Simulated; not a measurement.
# RbZn4As3, PBE: a self-consistent calculation at fixed positions

Program: an electronic-structure code (development build), plane waves with its own PAW datasets. The cell is a known structure type with other elements put in, at an estimated volume, with no exact symmetry. It was generated, and needn't be a real material.

## Input

Lengths are in Å, energies in eV and positions fractional. Keys for the starting density, mixing and convergence are left out.

```yaml
crystal:
  lattice:
    - [4.13466661, -0.01683618, -0.00629432]
    - [-0.01683618, 4.12333882, 0.03073733]
    - [-0.01561408, 0.0762432, 10.34744733]
  atoms:
    - { symbol: Rb, position: [0.973375, 0.05225, 0.493035] }
    - { symbol: Zn, position: [0.978892, 0.539086, 0.15549] }
    - { symbol: Zn, position: [0.493451, 0.970031, 0.156084] }
    - { symbol: Zn, position: [0.011448, 0.47674, 0.845143] }
    - { symbol: Zn, position: [0.485656, 0.987199, 0.839704] }
    - { symbol: As, position: [0.514819, 0.477051, 0.262067] }
    - { symbol: As, position: [0.525311, 0.439394, 0.720017] }
    - { symbol: As, position: [0.976584, 0.971198, 0.988376] }
kpoints:
  mp_grid: { grid: [4, 5, 2], shift: [0.5, 0.0, 0.5] }
magnetization:
  spin_polarized: false
scf:
  occupations: { method: cold, width: 0.0186 }
  lower_state_search: "off"
hamiltonian:
  pseudopotentials: { kind: paw }
  xc: pbe
basis:
  ecutwfc: 420
```

## Result

- Free energy: -31113.2039 eV per cell, -3889.1505 eV per atom (its zero depends on the PAW datasets)
- Energy extrapolated to zero smearing: -31113.2039 eV per cell
- Valence electrons: 102
- k-points at the start of the run: 20
- Spin: not polarised

Electrons near each atom are the smooth valence density's integral over a sphere (radii in Å: Rb 1.40, Zn 1.40, As 1.40). The spheres may overlap, only waves up to 11 Å⁻¹ are summed, and the values aren't ionic charges.

| Atom | Electrons |
|---|---|
| Rb 1 | 7.45 |
| Zn 2 | 11.52 |
| Zn 3 | 11.47 |
| Zn 4 | 11.42 |
| Zn 5 | 11.48 |
| As 6 | 14.40 |
| As 7 | 14.30 |
| As 8 | 14.33 |

Long-wave Fourier components of the smooth valence density, as its integral over the cell times exp(-iG·r), in electrons:

| h k l | d, Å | Re | Im |
|---|---|---|---|
| 0 0 1 | 10.347 | 27.9 | 0.66 |
| 0 0 2 | 5.173 | -21.7 | -0.56 |
| 1 0 0 | 4.135 | -6.53 | 5.06 |
| 0 1 0 | 4.123 | -5.78 | -2.37 |
| 0 1 1 | 3.850 | 15.3 | 8.30 |
| 1 0 -1 | 3.843 | 8.31 | -0.77 |
| 1 0 1 | 3.836 | 10.7 | 0.81 |
| 0 1 -1 | 3.811 | 2.81 | 5.06 |
| 0 0 3 | 3.449 | -21.1 | 2.56 |
| 0 1 2 | 3.248 | 36.2 | 8.01 |
| 1 0 -2 | 3.234 | 33.4 | -4.44 |
| 1 0 2 | 3.225 | 37.7 | 4.47 |
| 0 1 -2 | 3.201 | 30.5 | 0.70 |
| 1 -1 0 | 2.931 | -0.59 | -6.06 |

This state isn't known to be the ground state.
